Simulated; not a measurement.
# WMg2, r2SCAN with spin-orbit coupling: a self-consistent calculation at fixed positions

Program: an electronic-structure code (development build), plane waves with its own PAW datasets. The cell is a crystal's, with a point defect. It was generated, and needn't be a real material.

## Input

Lengths are in Å, energies in eV and positions fractional. Keys for the starting density, mixing and convergence are left out.

```yaml
crystal:
  lattice:
    - [4.679804, 0.024821, 0.002584]
    - [0.030018, 5.607131, 0.025907]
    - [0.031056, 0.02267, 5.020322]
  atoms:
    - { symbol: W, position: [0.947916, 0.22625, 0.306126], spin: 1, spin_axis: [-0.92885, -0.13765, 0.34393] }
    - { symbol: Mg, position: [0.472626, 0.692569, 0.280937] }
    - { symbol: Mg, position: [0.459532, 0.37132, 0.753313] }
kpoints:
  mp_grid: { grid: [4, 3, 4], shift: [0.5, 0.5, 0.0] }
magnetization:
  noncollinear: true
  spin_orbit: true
scf:
  occupations: { method: fermi_dirac, width: 0.047 }
hamiltonian:
  pseudopotentials: { kind: paw_fr }
  xc: r2scan
basis:
  ecutwfc: 500
```

## Result

- Free energy: -14218.5000 eV per cell, -4739.5000 eV per atom (its zero depends on the PAW datasets)
- Energy extrapolated to zero smearing: -14218.4940 eV per cell
- Valence electrons: 34
- k-points at the start of the run: 48
- Spin: spinor wavefunctions
- Total spin moment of the cell: about (-4.1, -0.6, 1.5) μB

Electrons near each atom are the smooth valence density's integral over a sphere (radii in Å: W 1.40, Mg 1.40). The spheres may overlap, only waves up to 11 Å⁻¹ are summed, and the values aren't ionic charges. The spin moments are the program's own, under a smooth weight round each atom that overlaps its neighbours', so an atom can show some of a neighbour's spin and they needn't add up to the total.

| Atom | Electrons | Spin moment (x, y, z), μB |
|---|---|---|
| W 1 | 11.89 | -2.35, -0.35, 0.87 |
| Mg 2 | 8.63 | 0.04, 0.01, -0.01 |
| Mg 3 | 8.66 | 0.03, 0.01, -0.01 |

Long-wave Fourier components of the smooth valence density, as its integral over the cell times exp(-iG·r), in electrons:

| h k l | d, Å | Re | Im |
|---|---|---|---|
| 0 1 0 | 5.607 | -7.43 | -9.47 |
| 0 0 1 | 5.020 | -5.25 | -10.0 |
| 1 0 0 | 4.679 | -6.22 | -0.10 |
| 0 1 1 | 3.757 | 4.13 | -2.22 |
| 0 1 -1 | 3.723 | -4.18 | 5.42 |
| 1 1 0 | 3.611 | 11.5 | -7.57 |
| 1 -1 0 | 3.574 | 6.31 | 11.8 |
| 1 0 1 | 3.434 | 1.70 | -8.05 |
| 1 0 -1 | 3.412 | -4.51 | 6.57 |
| 1 1 1 | 2.947 | -19.7 | 0.33 |
| 1 1 -1 | 2.917 | 16.0 | 6.57 |
| 1 -1 -1 | 2.913 | -16.5 | -9.57 |
| 1 -1 1 | 2.911 | 17.1 | 1.99 |
| 0 2 0 | 2.803 | -11.8 | 0.41 |

This state isn't known to be the ground state.
